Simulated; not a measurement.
# Se8Nb4Na4, PBE: a self-consistent calculation at fixed positions

Program: an electronic-structure code (development build), plane waves with its own PAW datasets. The cell is disordered. It was generated, and needn't be a real material.

## Input

Lengths are in Å, energies in eV and positions fractional. Keys for the starting density, mixing and convergence are left out.

```yaml
crystal:
  lattice:
    - [7.738925, -0.527495, -0.441054]
    - [-0.796996, 6.846974, 0.993275]
    - [0.445353, 0.464806, 6.779052]
  atoms:
    - { symbol: Se, position: [0.232304, 0.386025, 0.924363] }
    - { symbol: Se, position: [0.222436, 0.549439, 0.224114] }
    - { symbol: Se, position: [0.878212, 0.832577, 0.583584] }
    - { symbol: Se, position: [0.09354, 0.467055, 0.580078] }
    - { symbol: Se, position: [0.052841, 0.660088, 0.855922] }
    - { symbol: Se, position: [0.561566, 0.192736, 0.508799] }
    - { symbol: Se, position: [0.240188, 0.184727, 0.333781] }
    - { symbol: Se, position: [0.822236, 0.523328, 0.382389] }
    - { symbol: Nb, position: [0.633169, 0.904554, 0.852595] }
    - { symbol: Nb, position: [0.549074, 0.478513, 0.117081] }
    - { symbol: Nb, position: [0.823249, 0.175295, 0.235306] }
    - { symbol: Nb, position: [0.462009, 0.539845, 0.584372] }
    - { symbol: Na, position: [0.448062, 0.91488, 0.254275] }
    - { symbol: Na, position: [0.273077, 0.042379, 0.781235] }
    - { symbol: Na, position: [0.045982, 0.870302, 0.174104] }
    - { symbol: Na, position: [0.76729, 0.36213, 0.795091] }
kpoints:
  mp_grid: { grid: [3, 3, 3], shift: [0.0, 0.0, 0.5] }
magnetization:
  spin_polarized: false
scf:
  occupations: { method: fermi_dirac }
  lower_state_search: "off"
hamiltonian:
  pseudopotentials: { kind: paw }
  xc: pbe
basis:
  ecutwfc: 420
```

## Result

- Free energy: -67899.2041 eV per cell, -4243.7003 eV per atom (its zero depends on the PAW datasets)
- Energy extrapolated to zero smearing: -67898.9170 eV per cell
- Valence electrons: 216
- k-points at the start of the run: 14
- Spin: not polarised

Electrons near each atom are the smooth valence density's integral over a sphere (radii in Å: Se 1.40, Nb 1.40, Na 1.40). The spheres may overlap, only waves up to 11 Å⁻¹ are summed, and the values aren't ionic charges.

| Atom | Electrons |
|---|---|
| Se 1 | 15.15 |
| Se 2 | 15.15 |
| Se 3 | 14.95 |
| Se 4 | 15.17 |
| Se 5 | 15.07 |
| Se 6 | 15.10 |
| Se 7 | 15.03 |
| Se 8 | 15.12 |
| Nb 9 | 10.97 |
| Nb 10 | 11.05 |
| Nb 11 | 11.00 |
| Nb 12 | 11.02 |
| Na 13 | 8.44 |
| Na 14 | 8.34 |
| Na 15 | 8.41 |
| Na 16 | 8.49 |

Long-wave Fourier components of the smooth valence density, as its integral over the cell times exp(-iG·r), in electrons:

| h k l | d, Å | Re | Im |
|---|---|---|---|
| 1 0 0 | 7.622 | 10.0 | -13.4 |
| 0 1 0 | 6.692 | -35.5 | -8.64 |
| 0 0 1 | 6.663 | -19.9 | -7.14 |
| 1 -1 0 | 5.595 | -5.26 | -6.01 |
| 0 1 1 | 5.299 | -12.2 | 8.57 |
| 1 0 1 | 5.129 | -6.41 | -10.9 |
| 1 0 -1 | 4.911 | 6.85 | -22.2 |
| 1 -1 -1 | 4.615 | -0.42 | 19.4 |
| 1 1 0 | 4.606 | -22.7 | 35.3 |
| 0 1 -1 | 4.300 | 12.4 | 10.5 |
| 1 1 1 | 4.128 | -3.32 | -17.0 |
| 1 -1 1 | 4.016 | 0.98 | 12.8 |
| 2 0 0 | 3.811 | -13.6 | -12.7 |
| 2 -1 0 | 3.628 | 13.0 | -19.8 |

This state isn't known to be the ground state.
